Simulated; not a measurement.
# HgGd, PBE: a self-consistent calculation at fixed positions

Program: an electronic-structure code (development build), plane waves with its own PAW datasets. The cell is a known structure type with other elements put in, then strained and with its atoms displaced. It was generated, and needn't be a real material.

## Input

Lengths are in Å, energies in eV and positions fractional. Keys for the starting density, mixing and convergence are left out.

```yaml
crystal:
  lattice:
    - [0.014882, 3.024569, 3.067683]
    - [3.019081, 0.052011, 3.030553]
    - [3.147524, 3.115883, -0.076432]
  atoms:
    - { symbol: Hg, position: [0.999613, 0.990161, 0.025391] }
    - { symbol: Gd, position: [0.547205, 0.459733, 0.509917] }
kpoints:
  mp_grid: { grid: [5, 5, 5], shift: [0.5, 0.5, 0.5] }
magnetization:
  spin_polarized: false
scf:
  occupations: { method: fermi_dirac }
  lower_state_search: "off"
hamiltonian:
  pseudopotentials: { kind: paw }
  xc: pbe
basis:
  ecutwfc: 420
```

## Result

- Free energy: -23139.2699 eV per cell, -11569.6349 eV per atom (its zero depends on the PAW datasets)
- Energy extrapolated to zero smearing: -23138.8153 eV per cell
- Valence electrons: 38
- k-points at the start of the run: 63
- Spin: not polarised

Electrons near each atom are the smooth valence density's integral over a sphere (radii in Å: Hg 1.40, Gd 1.40). The spheres may overlap, only waves up to 11 Å⁻¹ are summed, and the values aren't ionic charges.

| Atom | Electrons |
|---|---|
| Hg 1 | 18.72 |
| Gd 2 | 15.83 |

Long-wave Fourier components of the smooth valence density, as the integral over the cell of the density times exp(-iG·r), in electrons:

| h k l | d, Å | Re | Im |
|---|---|---|---|
| 0 0 1 | 3.658 | 2.06 | -1.54 |
| 1 1 1 | 3.539 | 2.19 | -0.08 |
| 1 0 0 | 3.515 | 2.70 | 3.53 |
| 0 1 0 | 3.459 | 2.51 | -2.10 |
| 1 1 0 | 3.086 | 23.4 | 0.36 |
| 0 1 1 | 3.072 | 23.2 | 0.78 |
| 1 0 1 | 3.042 | 22.4 | -5.70 |
| 1 0 -1 | 2.218 | 16.4 | -0.35 |
| 1 1 2 | 2.213 | 16.3 | -3.55 |
| 0 1 -1 | 2.179 | 15.8 | 4.28 |
| 2 1 1 | 2.154 | 15.5 | -3.72 |
| 1 2 1 | 2.138 | 15.8 | 0.80 |
| 1 -1 0 | 2.113 | 14.6 | -4.29 |
| 0 1 2 | 1.897 | 0.71 | -2.57 |

This state isn't known to be the ground state. Spin polarisation was switched off, and a magnetic state may lie much lower.
